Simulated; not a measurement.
# O6Cl2Co2Sr4, r2SCAN: a self-consistent calculation at fixed positions

Program: an electronic-structure code (development build), plane waves with its own PAW datasets. The cell is strained, with displaced atoms. It was generated, and needn't be a real material.

## Input

Lengths are in Å, energies in eV and positions fractional. Keys for the starting density, mixing and convergence are left out.

```yaml
crystal:
  lattice:
    - [3.850298, -0.015408, -0.010023]
    - [-0.015408, 3.809406, 0.006133]
    - [-0.036699, 0.022455, 13.986488]
  atoms:
    - { symbol: O, position: [0.2559, 0.809349, 0.22602] }
    - { symbol: O, position: [0.70946, 0.237375, 0.238993] }
    - { symbol: O, position: [0.831015, 0.230302, 0.769503] }
    - { symbol: O, position: [0.237467, 0.823893, 0.767981] }
    - { symbol: Cl, position: [0.23281, 0.26426, 0.407091] }
    - { symbol: Cl, position: [0.791455, 0.787659, 0.573892] }
    - { symbol: Co, position: [0.326906, 0.226726, 0.212953] }
    - { symbol: Co, position: [0.789752, 0.69931, 0.811636] }
    - { symbol: Sr, position: [0.676583, 0.733508, 0.091895] }
    - { symbol: Sr, position: [0.228671, 0.289733, 0.912823] }
    - { symbol: O, position: [0.23753, 0.246007, 0.066051] }
    - { symbol: O, position: [0.73747, 0.765637, 0.925944] }
    - { symbol: Sr, position: [0.766508, 0.771914, 0.335866] }
    - { symbol: Sr, position: [0.305382, 0.26343, 0.657975] }
kpoints:
  mp_grid: { grid: [5, 5, 2], shift: [0.5, 0.0, 0.0] }
magnetization:
  spin_polarized: false
scf:
  occupations: { method: fermi_dirac }
  lower_state_search: "off"
hamiltonian:
  pseudopotentials: { kind: paw }
  xc: r2scan
basis:
  ecutwfc: 500
```

## Result

- Free energy: -30073.6822 eV per cell, -2148.1202 eV per atom (its zero depends on the PAW datasets)
- Energy extrapolated to zero smearing: -30073.6372 eV per cell
- Valence electrons: 124
- k-points at the start of the run: 26
- Spin: not polarised

Electrons near each atom are the smooth valence density's integral over a sphere (radii in Å: O 0.95, Cl 1.28, Co 1.39, Sr 1.40). The spheres may overlap, only waves up to 11 Å⁻¹ are summed, and the values aren't ionic charges.

| Atom | Electrons |
|---|---|
| O 1 | 5.89 |
| O 2 | 6.03 |
| O 3 | 5.70 |
| O 4 | 5.67 |
| Cl 5 | 6.33 |
| Cl 6 | 6.30 |
| Co 7 | 18.99 |
| Co 8 | 17.94 |
| Sr 9 | 8.14 |
| Sr 10 | 8.27 |
| O 11 | 5.67 |
| O 12 | 5.85 |
| Sr 13 | 8.27 |
| Sr 14 | 8.17 |

Long-wave Fourier components of the smooth valence density, as its integral over the cell times exp(-iG·r), in electrons:

| h k l | d, Å | Re | Im |
|---|---|---|---|
| 0 0 1 | 13.986 | 17.9 | -1.63 |
| 0 0 2 | 6.993 | -34.5 | 4.76 |
| 0 0 3 | 4.662 | -15.3 | 6.45 |
| 1 0 0 | 3.850 | -3.17 | -0.11 |
| 0 1 0 | 3.809 | 2.38 | -1.42 |
| 1 0 -1 | 3.717 | 14.7 | -12.3 |
| 1 0 1 | 3.707 | -19.0 | 14.0 |
| 0 1 1 | 3.678 | -20.2 | -3.97 |
| 0 1 -1 | 3.672 | 15.4 | 7.80 |
| 0 0 4 | 3.497 | 6.13 | -4.37 |
| 1 0 -2 | 3.380 | 18.2 | -8.53 |
| 1 0 2 | 3.365 | -13.0 | 11.2 |
| 0 1 2 | 3.350 | -17.9 | -0.71 |
| 0 1 -2 | 3.341 | 10.5 | 7.58 |

This state isn't known to be the ground state.
